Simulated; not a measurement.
# Sc2Au2Si2, PBE: a self-consistent calculation at fixed positions

Program: an electronic-structure code (development build), plane waves with its own PAW datasets. The cell is strained, with displaced atoms. It was generated, and needn't be a real material.

## Input

Lengths are in Å, energies in eV and positions fractional. Keys for the starting density, mixing and convergence are left out.

```yaml
crystal:
  lattice:
    - [4.26679, -0.004098, -0.006094]
    - [-2.136944, 3.674484, -0.000132]
    - [-0.009843, -0.005929, 6.863905]
  atoms:
    - { symbol: Sc, position: [0.984968, 0.004514, 0.500509] }
    - { symbol: Au, position: [0.675231, 0.335353, 0.235968] }
    - { symbol: Au, position: [0.672756, 0.313653, 0.817607] }
    - { symbol: Sc, position: [0.008377, 0.996704, 0.99144] }
    - { symbol: Si, position: [0.324373, 0.663076, 0.31252] }
    - { symbol: Si, position: [0.38282, 0.711667, 0.69894] }
kpoints:
  mp_grid: { grid: [5, 5, 3], shift: [0.5, 0.0, 0.5] }
magnetization:
  spin_polarized: false
scf:
  occupations: { method: fermi_dirac }
  lower_state_search: "off"
hamiltonian:
  pseudopotentials: { kind: paw }
  xc: pbe
basis:
  ecutwfc: 420
```

## Result

- Free energy: -31845.9929 eV per cell, -5307.6655 eV per atom (its zero depends on the PAW datasets)
- Energy extrapolated to zero smearing: -31845.9719 eV per cell
- Valence electrons: 68
- k-points at the start of the run: 38
- Spin: not polarised

Electrons near each atom are the smooth valence density's integral over a sphere (radii in Å: Sc 1.40, Au 1.40, Si 1.40). The spheres may overlap, only waves up to 11 Å⁻¹ are summed, and the values aren't ionic charges.

| Atom | Electrons |
|---|---|
| Sc 1 | 9.64 |
| Au 2 | 18.09 |
| Au 3 | 18.12 |
| Sc 4 | 9.57 |
| Si 5 | 3.56 |
| Si 6 | 3.53 |

Long-wave Fourier components of the smooth valence density, as the integral over the cell of the density times exp(-iG·r), in electrons:

| h k l | d, Å | Re | Im |
|---|---|---|---|
| 0 0 1 | 6.864 | 6.36 | -0.82 |
| 1 -1 0 | 3.692 | -3.02 | -18.8 |
| 1 0 0 | 3.686 | 0.08 | 21.9 |
| 0 1 0 | 3.672 | 1.15 | -21.2 |
| 0 0 2 | 3.432 | -9.60 | 8.41 |
| 1 -1 -1 | 3.254 | -1.61 | -6.98 |
| 1 0 -1 | 3.252 | -3.15 | 4.97 |
| 1 -1 1 | 3.250 | -5.14 | -7.19 |
| 1 0 1 | 3.243 | -1.54 | 5.59 |
| 0 1 -1 | 3.240 | -1.81 | -8.88 |
| 0 1 1 | 3.236 | -2.61 | -3.56 |
| 1 0 -2 | 2.516 | 23.1 | -11.3 |
| 1 -1 -2 | 2.516 | 15.9 | 15.8 |
| 1 -1 2 | 2.512 | 24.3 | 9.36 |

This state isn't known to be the ground state.
